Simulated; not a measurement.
# VO, r2SCAN +U: a self-consistent calculation at fixed positions

Program: an electronic-structure code (development build), plane waves with its own PAW datasets. The cell is a known structure type with other elements put in, at an estimated volume. It was generated, and needn't be a real material.

## Input

Lengths are in Å, energies in eV and positions fractional. Keys for the starting density, mixing and convergence are left out.

```yaml
crystal:
  lattice:
    - [0.0, 2.18205644, 2.18205644]
    - [2.18205644, 0.0, 2.18205644]
    - [2.18205644, 2.18205644, 0.0]
  atoms:
    - { symbol: V, position: [0.0, 0.0, 0.0], spin: -0.64 }
    - { symbol: O, position: [0.5, 0.5, 0.5], spin: 0.6 }
kpoints:
  mp_grid: { grid: [7, 7, 7], shift: [0.0, 0.0, 0.0] }
magnetization:
  spin_polarized: true
scf:
  occupations: { method: fermi_dirac, width: 0.0107 }
hamiltonian:
  pseudopotentials: { kind: paw }
  xc: r2scan
  hubbard:
    projectors: all-electron-ortho-atomic
    sites: [{ species: V, l: d, u_eff: 3.88 }]
basis:
  ecutwfc: 500
```

## Result

- Free energy: -3485.9582 eV per cell, -1742.9791 eV per atom (its zero depends on the PAW datasets)
- Valence electrons: 19
- Spin: collinear
- Total spin moment of the cell: about -3.0 μB

Electrons near each atom are the smooth valence density's integral over a sphere (radii in Å: V 1.40, O 0.95). The spheres may overlap, only waves up to 11 Å⁻¹ are summed, and the values aren't ionic charges. The spin moments are the program's own, from other spheres that don't overlap.

| Atom | Electrons | Spin moment, μB |
|---|---|---|
| V 1 | 12.25 | -2.34 |
| O 2 | 5.82 | -0.08 |

Eigenvalues of the Hubbard occupation matrices (spin up; spin down):

- V 1 3d: 0.04 0.04 0.04 0.11 0.11; 0.12 0.12 1.00 1.00 1.00

Long-wave Fourier components of the smooth valence density, as its integral over the cell times exp(-iG·r), in electrons:

| h k l | d, Å | Re | Im |
|---|---|---|---|
| 0 0 1 | 2.520 | 3.39 | 0.00 |
| 0 1 0 | 2.520 | 3.39 | 0.00 |
| 1 0 0 | 2.520 | 3.39 | 0.00 |
| 1 1 1 | 2.520 | 3.39 | 0.00 |
| 0 1 1 | 2.182 | 9.85 | 0.00 |
| 1 0 1 | 2.182 | 9.85 | 0.00 |
| 1 1 0 | 2.182 | 9.85 | 0.00 |
| 0 1 -1 | 1.543 | 5.95 | 0.00 |
| 1 0 -1 | 1.543 | 5.95 | 0.00 |
| 1 1 2 | 1.543 | 5.95 | 0.00 |
| 1 2 1 | 1.543 | 5.95 | 0.00 |
| 1 -1 0 | 1.543 | 5.95 | 0.00 |
| 2 1 1 | 1.543 | 5.95 | 0.00 |
| 0 1 2 | 1.316 | 1.59 | 0.00 |

This state isn't known to be the ground state.
